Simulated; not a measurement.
# Sn4Rb8Au14, r2SCAN: a self-consistent calculation at fixed positions

Program: an electronic-structure code (development build), plane waves with its own PAW datasets. The cell is a slab in vacuum. It was generated, and needn't be a real material.

## Input

Lengths are in Å, energies in eV and positions fractional. Keys for the starting density, mixing and convergence are left out.

```yaml
crystal:
  lattice:
    - [10.254323, 0.0, 0.0]
    - [-0.105629, 6.71352, 0.0]
    - [0.0, 0.0, 27.24779949]
  atoms:
    - { symbol: Sn, position: [0.150217, 0.048329, 0.49506151] }
    - { symbol: Sn, position: [0.91049, 0.542083, 0.6880482] }
    - { symbol: Sn, position: [0.617056, 0.530625, 0.34149857] }
    - { symbol: Sn, position: [0.41666, 0.02625, 0.53330867] }
    - { symbol: Rb, position: [0.275953, 0.550807, 0.43787206] }
    - { symbol: Rb, position: [0.095678, 0.039169, 0.63966991] }
    - { symbol: Rb, position: [0.454806, 0.030286, 0.39285816] }
    - { symbol: Rb, position: [0.275565, 0.552827, 0.58794467] }
    - { symbol: Au, position: [0.997555, 0.004334, 0.32041703] }
    - { symbol: Au, position: [0.789234, 0.515616, 0.50955534] }
    - { symbol: Au, position: [0.754663, 0.180814, 0.31912589] }
    - { symbol: Au, position: [0.567622, 0.731088, 0.50254587] }
    - { symbol: Au, position: [0.741935, 0.843571, 0.31490427] }
    - { symbol: Au, position: [0.547809, 0.361199, 0.51085862] }
    - { symbol: Au, position: [0.641845, 0.53389, 0.43402746] }
    - { symbol: Au, position: [0.440417, 0.057175, 0.62548558] }
    - { symbol: Au, position: [0.229161, 0.801264, 0.3119518] }
    - { symbol: Au, position: [0.008011, 0.338142, 0.51473128] }
    - { symbol: Au, position: [0.139751, 0.033054, 0.38723693] }
    - { symbol: Au, position: [0.934684, 0.535241, 0.59105418] }
    - { symbol: Au, position: [0.220638, 0.249913, 0.32431852] }
    - { symbol: Au, position: [0.024558, 0.7544, 0.52122795] }
    - { symbol: Rb, position: [0.961494, 0.524544, 0.37608093] }
    - { symbol: Rb, position: [0.759144, 0.023929, 0.58497399] }
    - { symbol: Rb, position: [0.78269, 0.045359, 0.44265959] }
    - { symbol: Rb, position: [0.580763, 0.549213, 0.63643144] }
kpoints:
  mp_grid: { grid: [2, 3, 1], shift: [0.0, 0.5, 0.0] }
magnetization:
  spin_polarized: false
scf:
  occupations: { method: fermi_dirac }
  lower_state_search: "off"
hamiltonian:
  pseudopotentials: { kind: paw }
  xc: r2scan
efield:
  axis: 3
  dipole_correction: true
basis:
  ecutwfc: 500
```

## Result

- Free energy: -234665.7394 eV per cell, -9025.6054 eV per atom (its zero depends on the PAW datasets)
- Energy extrapolated to zero smearing: -234665.5569 eV per cell
- Valence electrons: 394
- k-points at the start of the run: 4
- Spin: not polarised

Electrons near each atom are the smooth valence density's integral over a sphere (radii in Å: Sn 1.40, Rb 1.40, Au 1.40). The spheres may overlap, only waves up to 11 Å⁻¹ are summed, and the values aren't ionic charges.

| Atom | Electrons |
|---|---|
| Sn 1 | 12.45 |
| Sn 2 | 12.13 |
| Sn 3 | 12.31 |
| Sn 4 | 12.39 |
| Rb 5 | 7.46 |
| Rb 6 | 7.44 |
| Rb 7 | 7.47 |
| Rb 8 | 7.46 |
| Au 9 | 18.00 |
| Au 10 | 18.07 |
| Au 11 | 18.06 |
| Au 12 | 18.14 |
| Au 13 | 18.12 |
| Au 14 | 18.07 |
| Au 15 | 18.20 |
| Au 16 | 17.87 |
| Au 17 | 17.74 |
| Au 18 | 18.07 |
| Au 19 | 18.17 |
| Au 20 | 18.02 |
| Au 21 | 17.89 |
| Au 22 | 18.03 |
| Rb 23 | 7.46 |
| Rb 24 | 7.46 |
| Rb 25 | 7.46 |
| Rb 26 | 7.45 |

Long-wave Fourier components of the smooth valence density, as its integral over the cell times exp(-iG·r), in electrons:

| h k l | d, Å | Re | Im |
|---|---|---|---|
| 0 0 1 | 27.248 | -291 | -67.1 |
| 0 0 2 | 13.624 | 84.0 | 47.6 |
| 1 0 0 | 10.253 | 27.1 | 26.0 |
| 1 0 1 | 9.596 | -12.0 | -29.8 |
| 1 0 -1 | 9.596 | -10.4 | -10.7 |
| 0 0 3 | 9.083 | 36.1 | 39.2 |
| 1 0 2 | 8.192 | -16.0 | 18.1 |
| 1 0 -2 | 8.192 | -16.4 | 4.03 |
| 0 0 4 | 6.812 | -0.20 | -93.7 |
| 1 0 3 | 6.799 | 21.3 | -2.68 |
| 1 0 -3 | 6.799 | 19.9 | -19.9 |
| 0 1 0 | 6.713 | 0.36 | 4.88 |
| 0 1 1 | 6.519 | 11.8 | -40.8 |
| 0 1 -1 | 6.519 | 16.4 | 34.6 |

This state isn't known to be the ground state.
